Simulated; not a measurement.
# CsZn4As3, PBE: a self-consistent calculation at fixed positions

Program: an electronic-structure code (development build), plane waves with its own PAW datasets. The cell is a crystal's, with a point defect. It was generated, and needn't be a real material.

## Input

Lengths are in Å, energies in eV and positions fractional. Keys for the starting density, mixing and convergence are left out.

```yaml
crystal:
  lattice:
    - [4.206291, -0.054112, 0.026442]
    - [-0.054112, 4.17439, -0.047852]
    - [0.065589, -0.118697, 10.220801]
  atoms:
    - { symbol: Cs, position: [0.966219, 0.996048, 0.503515] }
    - { symbol: Zn, position: [0.983065, 0.484267, 0.137473] }
    - { symbol: Zn, position: [0.493195, 0.023332, 0.149884] }
    - { symbol: As, position: [0.99223, 0.475624, 0.829073] }
    - { symbol: Zn, position: [0.557053, 0.011011, 0.831837] }
    - { symbol: As, position: [0.542791, 0.456592, 0.315688] }
    - { symbol: Zn, position: [0.490441, 0.522787, 0.69498] }
    - { symbol: As, position: [0.97306, 0.996365, 0.013236] }
kpoints:
  mp_grid: { grid: [4, 4, 2], shift: [0.5, 0.0, 0.5] }
magnetization:
  spin_polarized: false
scf:
  occupations: { method: fermi_dirac }
  lower_state_search: "off"
hamiltonian:
  pseudopotentials: { kind: paw }
  xc: pbe
basis:
  ecutwfc: 420
```

## Result

- Free energy: -33514.5525 eV per cell, -4189.3191 eV per atom (its zero depends on the PAW datasets)
- Energy extrapolated to zero smearing: -33514.4908 eV per cell
- Valence electrons: 102
- k-points at the start of the run: 16
- Spin: not polarised

Electrons near each atom are the smooth valence density's integral over a sphere (radii in Å: Cs 1.40, Zn 1.40, As 1.40). The spheres may overlap, only waves up to 11 Å⁻¹ are summed, and the values aren't ionic charges.

| Atom | Electrons |
|---|---|
| Cs 1 | 6.73 |
| Zn 2 | 11.32 |
| Zn 3 | 11.29 |
| As 4 | 13.99 |
| Zn 5 | 11.24 |
| As 6 | 13.98 |
| Zn 7 | 11.32 |
| As 8 | 14.26 |

Long-wave Fourier components of the smooth valence density, as its integral over the cell times exp(-iG·r), in electrons:

| h k l | d, Å | Re | Im |
|---|---|---|---|
| 0 0 1 | 10.218 | 23.4 | 1.20 |
| 0 0 2 | 5.109 | -15.5 | -0.06 |
| 1 0 0 | 4.205 | -1.98 | 10.3 |
| 0 1 0 | 4.173 | -6.55 | -6.32 |
| 1 0 1 | 3.905 | 17.0 | 5.68 |
| 0 1 -1 | 3.894 | 17.2 | -0.02 |
| 1 0 -1 | 3.872 | 15.8 | -1.07 |
| 0 1 1 | 3.832 | 9.47 | -3.25 |
| 0 0 3 | 3.406 | -11.0 | -12.1 |
| 0 1 -2 | 3.268 | 24.7 | 7.81 |
| 1 0 2 | 3.266 | 22.7 | -3.19 |
| 1 0 -2 | 3.227 | 31.6 | 1.33 |
| 0 1 2 | 3.196 | 29.7 | -1.70 |
| 1 -1 0 | 3.001 | -4.95 | 0.36 |

This state isn't known to be the ground state.
